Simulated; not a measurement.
# CN2H6, revPBE: a self-consistent calculation at fixed positions

Program: an electronic-structure code (development build), plane waves with its own PAW datasets. The system is an isolated atom, molecule or cluster in a periodic box.

## Input

Lengths are in Å, energies in eV and positions fractional. Keys for the starting density, mixing and convergence are left out.

```yaml
crystal:
  lattice:
    - [12.246729, 0.0, 0.0]
    - [0.0, 11.947354, 0.0]
    - [0.0, 0.0, 12.645522]
  atoms:
    - { symbol: C, position: [0.443453081, 0.543893323, 0.564705248] }
    - { symbol: "N", position: [0.468399258, 0.44512499, 0.50020816] }
    - { symbol: "N", position: [0.538751877, 0.482438558, 0.419192717] }
    - { symbol: H, position: [0.515872224, 0.578431971, 0.598701295] }
    - { symbol: H, position: [0.385951832, 0.520337891, 0.626219672] }
    - { symbol: H, position: [0.407022377, 0.604377054, 0.515880355] }
    - { symbol: H, position: [0.51572046, 0.395622946, 0.550101069] }
    - { symbol: H, position: [0.614048168, 0.50035035, 0.453870039] }
    - { symbol: H, position: [0.553317903, 0.414628351, 0.373780328] }
kpoints:
  mp_grid: { grid: [1, 1, 1], shift: [0.0, 0.0, 0.0] }
magnetization:
  spin_polarized: false
scf:
  occupations: { method: fixed }
  lower_state_search: "off"
hamiltonian:
  pseudopotentials: { kind: paw }
  xc: revpbe
basis:
  ecutwfc: 420
```

## Result

- Free energy: -1118.2972 eV per cell, -124.2552 eV per atom (its zero depends on the PAW datasets)
- Valence electrons: 20
- k-points at the start of the run: 1
- Spin: not polarised

Electrons near each atom are the smooth valence density's integral over a sphere (radii in Å: C 1.06, N 1.02, H 0.66). The spheres may overlap, only waves up to 11 Å⁻¹ are summed, and the values aren't ionic charges.

| Atom | Electrons |
|---|---|
| C 1 | 4.79 |
| N 2 | 5.52 |
| N 3 | 5.52 |
| H 4 | 0.92 |
| H 5 | 0.89 |
| H 6 | 0.94 |
| H 7 | 0.95 |
| H 8 | 0.94 |
| H 9 | 0.99 |

Long-wave Fourier components of the smooth valence density, as its integral over the cell times exp(-iG·r), in electrons:

| h k l | d, Å | Re | Im |
|---|---|---|---|
| 0 0 1 | 12.646 | -17.7 | -0.26 |
| 1 0 0 | 12.247 | -18.3 | -1.31 |
| 0 1 0 | 11.947 | -18.3 | -0.98 |
| 1 0 1 | 8.797 | 18.1 | 1.62 |
| 1 0 -1 | 8.797 | 14.4 | 0.90 |
| 0 1 1 | 8.684 | 15.0 | 1.34 |
| 0 1 -1 | 8.684 | 17.4 | 0.62 |
| 1 1 0 | 8.552 | 17.4 | 2.16 |
| 1 -1 0 | 8.552 | 16.1 | 0.05 |
| 1 1 1 | 7.084 | -16.0 | -2.48 |
| 1 1 -1 | 7.084 | -14.7 | -1.71 |
| 1 -1 1 | 7.084 | -17.1 | -0.54 |
| 1 -1 -1 | 7.084 | -11.5 | 0.52 |
| 0 0 2 | 6.323 | 12.0 | 0.37 |

This state isn't known to be the ground state.
